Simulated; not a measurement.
# FeAs, a composed functional: a self-consistent calculation at fixed positions

Program: an electronic-structure code (development build), plane waves with its own PAW datasets. The cell is a known structure type with other elements put in, at an estimated volume. It was generated, and needn't be a real material.

## Input

Lengths are in Å, energies in eV and positions fractional. Keys for the starting density, mixing and convergence are left out.

```yaml
crystal:
  lattice:
    - [0.0, 2.630373, 2.630373]
    - [2.630373, 0.0, 2.630373]
    - [2.630373, 2.630373, 0.0]
  atoms:
    - { symbol: Fe, position: [0.0, 0.0, 0.0] }
    - { symbol: As, position: [0.5, 0.5, 0.5] }
kpoints:
  mp_grid: { grid: [4, 4, 4], shift: [0, 0, 0] }
magnetization:
  spin_polarized: false
scf:
  occupations: { method: fermi_dirac }
hamiltonian:
  pseudopotentials: { kind: paw }
  xc: { preset: r2scan0, exx: 0.077 }
basis:
  ecutwfc: 500
```

## Result

The hybrid ran on the mesh above. Its free energy and density were then corrected to a 6×6×6 mesh, by adding the change that an r2SCAN run showed between the two meshes.

- Free energy: -9347.1213 eV per cell, -4673.5607 eV per atom (its zero depends on the PAW datasets)
- Valence electrons: 31
- k-points at the start of the run: 8
- Spin: not polarised

Electrons near each atom are the smooth valence density's integral over a sphere (radii in Å: Fe 1.40, As 1.40). The spheres may overlap, only waves up to 11 Å⁻¹ are summed, and the values aren't ionic charges.

| Atom | Electrons |
|---|---|
| Fe 1 | 15.36 |
| As 2 | 14.04 |

Long-wave Fourier components of the smooth valence density, as its integral over the cell times exp(-iG·r), in electrons:

| h k l | d, Å | Re | Im |
|---|---|---|---|
| 0 0 1 | 3.037 | 1.38 | 0.00 |
| 0 1 0 | 3.037 | 1.38 | 0.00 |
| 1 0 0 | 3.037 | 1.38 | 0.00 |
| 1 1 1 | 3.037 | 1.38 | 0.00 |
| 0 1 1 | 2.630 | 19.6 | 0.00 |
| 1 0 1 | 2.630 | 19.6 | 0.00 |
| 1 1 0 | 2.630 | 19.6 | 0.00 |
| 0 1 -1 | 1.860 | 14.5 | 0.00 |
| 1 0 -1 | 1.860 | 14.5 | 0.00 |
| 1 1 2 | 1.860 | 14.5 | 0.00 |
| 1 2 1 | 1.860 | 14.5 | 0.00 |
| 1 -1 0 | 1.860 | 14.5 | 0.00 |
| 2 1 1 | 1.860 | 14.5 | 0.00 |
| 0 1 2 | 1.586 | 1.01 | 0.00 |

This state isn't known to be the ground state.
